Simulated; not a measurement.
# Ge2Cu4Se8Cd2, PBE: a self-consistent calculation at fixed positions

Program: an electronic-structure code (development build), plane waves with its own PAW datasets. The cell is a slab in vacuum. It was generated, and needn't be a real material.

## Input

Lengths are in Å, energies in eV and positions fractional. Keys for the starting density, mixing and convergence are left out.

```yaml
crystal:
  lattice:
    - [5.930996, 0.0, 0.0]
    - [-2.961114, -6.32365, 0.0]
    - [0.0, 0.0, 26.19406215]
  atoms:
    - { symbol: Ge, position: [0.608933, 0.242521, 0.42168394] }
    - { symbol: Ge, position: [0.821115, 0.67054, 0.61075038] }
    - { symbol: Cu, position: [0.925782, 0.853864, 0.46879288], spin: 1.0 }
    - { symbol: Cu, position: [0.115261, 0.270474, 0.65983888], spin: 1.0 }
    - { symbol: Cu, position: [0.318495, 0.637265, 0.37476732], spin: 1.0 }
    - { symbol: Cu, position: [0.516327, 0.068881, 0.56510771], spin: 1.0 }
    - { symbol: Se, position: [0.243959, 0.95019, 0.39735489] }
    - { symbol: Se, position: [0.442699, 0.361922, 0.59352056] }
    - { symbol: Se, position: [0.923011, 0.355021, 0.35070685] }
    - { symbol: Se, position: [0.109221, 0.77717, 0.54262293] }
    - { symbol: Se, position: [0.778088, 0.126273, 0.48999575] }
    - { symbol: Se, position: [0.996667, 0.578518, 0.67549898] }
    - { symbol: Se, position: [0.553134, 0.553394, 0.439437] }
    - { symbol: Se, position: [0.733832, 0.971882, 0.62950482] }
    - { symbol: Cd, position: [0.020033, 0.029303, 0.32450103] }
    - { symbol: Cd, position: [0.208949, 0.454403, 0.51618234] }
kpoints:
  mp_grid: { grid: [4, 3, 1], shift: [0.5, 0.5, 0.0] }
magnetization:
  spin_polarized: true
scf:
  occupations: { method: fermi_dirac }
hamiltonian:
  pseudopotentials: { kind: paw }
  xc: pbe
efield:
  axis: 3
  dipole_correction: true
  amplitude: 0.053
basis:
  ecutwfc: 420
```

## Result

- Free energy: -95353.7678 eV per cell, -5959.6105 eV per atom (its zero depends on the PAW datasets)
- Energy extrapolated to zero smearing: -95353.6373 eV per cell
- Valence electrons: 272
- k-points at the start of the run: 6
- Spin: collinear, with every site's spin moment under 0.01 μB

Electrons near each atom are the smooth valence density's integral over a sphere (radii in Å: Ge 1.40, Cu 1.40, Se 1.40, Cd 1.40). The spheres may overlap, only waves up to 11 Å⁻¹ are summed, and the values aren't ionic charges.

| Atom | Electrons |
|---|---|
| Ge 1 | 13.05 |
| Ge 2 | 13.19 |
| Cu 3 | 18.52 |
| Cu 4 | 18.22 |
| Cu 5 | 18.38 |
| Cu 6 | 18.58 |
| Se 7 | 15.14 |
| Se 8 | 15.09 |
| Se 9 | 14.99 |
| Se 10 | 15.13 |
| Se 11 | 15.11 |
| Se 12 | 15.03 |
| Se 13 | 15.10 |
| Se 14 | 15.01 |
| Cd 15 | 18.67 |
| Cd 16 | 18.68 |

Long-wave Fourier components of the smooth valence density, as its integral over the cell times exp(-iG·r), in electrons:

| h k l | d, Å | Re | Im |
|---|---|---|---|
| 0 0 1 | 26.194 | -210 | 2.55 |
| 0 0 2 | 13.097 | 75.3 | -2.98 |
| 0 0 3 | 8.731 | 33.2 | 1.06 |
| 0 0 4 | 6.548 | -54.8 | 1.13 |
| 0 1 0 | 6.324 | 3.96 | -7.17 |
| 0 1 1 | 6.147 | -1.04 | -11.5 |
| 0 1 -1 | 6.147 | -7.92 | 14.9 |
| 0 1 2 | 5.695 | -1.62 | 15.6 |
| 0 1 -2 | 5.695 | 13.3 | 2.17 |
| 1 0 0 | 5.371 | 34.0 | -6.51 |
| 1 -1 0 | 5.368 | 1.74 | 8.20 |
| 1 0 1 | 5.262 | -22.1 | 3.26 |
| 1 0 -1 | 5.262 | -1.85 | 2.29 |
| 1 -1 1 | 5.259 | 1.37 | -2.23 |

This state isn't known to be the ground state.
